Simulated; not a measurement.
# Co2Eu, a composed functional: a self-consistent calculation at fixed positions

Program: an electronic-structure code (development build), plane waves with its own PAW datasets. The cell is a known structure type with other elements put in, at an estimated volume. It was generated, and needn't be a real material.

## Input

Lengths are in Å, energies in eV and positions fractional. Keys for the starting density, mixing and convergence are left out.

```yaml
crystal:
  lattice:
    - [1.991148, 3.448769, 0.0]
    - [-1.991148, 3.448769, 0.0]
    - [0.0, 0.0, 4.142688]
  atoms:
    - { symbol: Co, position: [0.3333, 0.3334, 0.5] }
    - { symbol: Co, position: [0.6666, 0.6667, 0.5] }
    - { symbol: Eu, position: [0.0, 0.0, 0.0] }
kpoints:
  mp_grid: { grid: [5, 5, 4], shift: [0.0, 0.0, 0.0] }
magnetization:
  spin_polarized: false
scf:
  occupations: { method: gaussian, width: 0.0205 }
  lower_state_search: "off"
hamiltonian:
  pseudopotentials: { kind: paw }
  xc:
    exchange: { pbe: { weight: 1.0, kappa: 1.053, mu: 0.1071 } }
    correlation: pbe
basis:
  ecutwfc: 420
```

## Result

- Free energy: -18789.7032 eV per cell, -6263.2344 eV per atom (its zero depends on the PAW datasets)
- Energy extrapolated to zero smearing: -18789.6958 eV per cell
- Valence electrons: 51
- k-points at the start of the run: 27
- Spin: not polarised

Electrons near each atom are the smooth valence density's integral over a sphere (radii in Å: Co 1.39, Eu 1.40). The spheres may overlap, only waves up to 11 Å⁻¹ are summed, and the values aren't ionic charges.

| Atom | Electrons |
|---|---|
| Co 1 | 16.63 |
| Co 2 | 16.63 |
| Eu 3 | 14.75 |

Long-wave Fourier components of the smooth valence density, as its integral over the cell times exp(-iG·r), in electrons:

| h k l | d, Å | Re | Im |
|---|---|---|---|
| 0 0 1 | 4.143 | -16.6 | 0.00 |
| 0 1 0 | 3.449 | -2.66 | 0.00 |
| 1 0 0 | 3.449 | -2.66 | 0.00 |
| 1 1 0 | 3.449 | -2.65 | 0.00 |
| 0 1 1 | 2.651 | 20.2 | 0.00 |
| 0 1 -1 | 2.651 | 20.2 | 0.00 |
| 1 0 1 | 2.651 | 20.2 | 0.00 |
| 1 0 -1 | 2.651 | 20.2 | 0.00 |
| 1 1 1 | 2.651 | 20.1 | 0.00 |
| 1 1 -1 | 2.651 | 20.1 | 0.00 |
| 0 0 2 | 2.071 | 25.7 | 0.00 |
| 1 -1 0 | 1.991 | 24.8 | 0.01 |
| 1 2 0 | 1.991 | 24.8 | -0.01 |
| 2 1 0 | 1.991 | 24.8 | 0.01 |

This state isn't known to be the ground state.
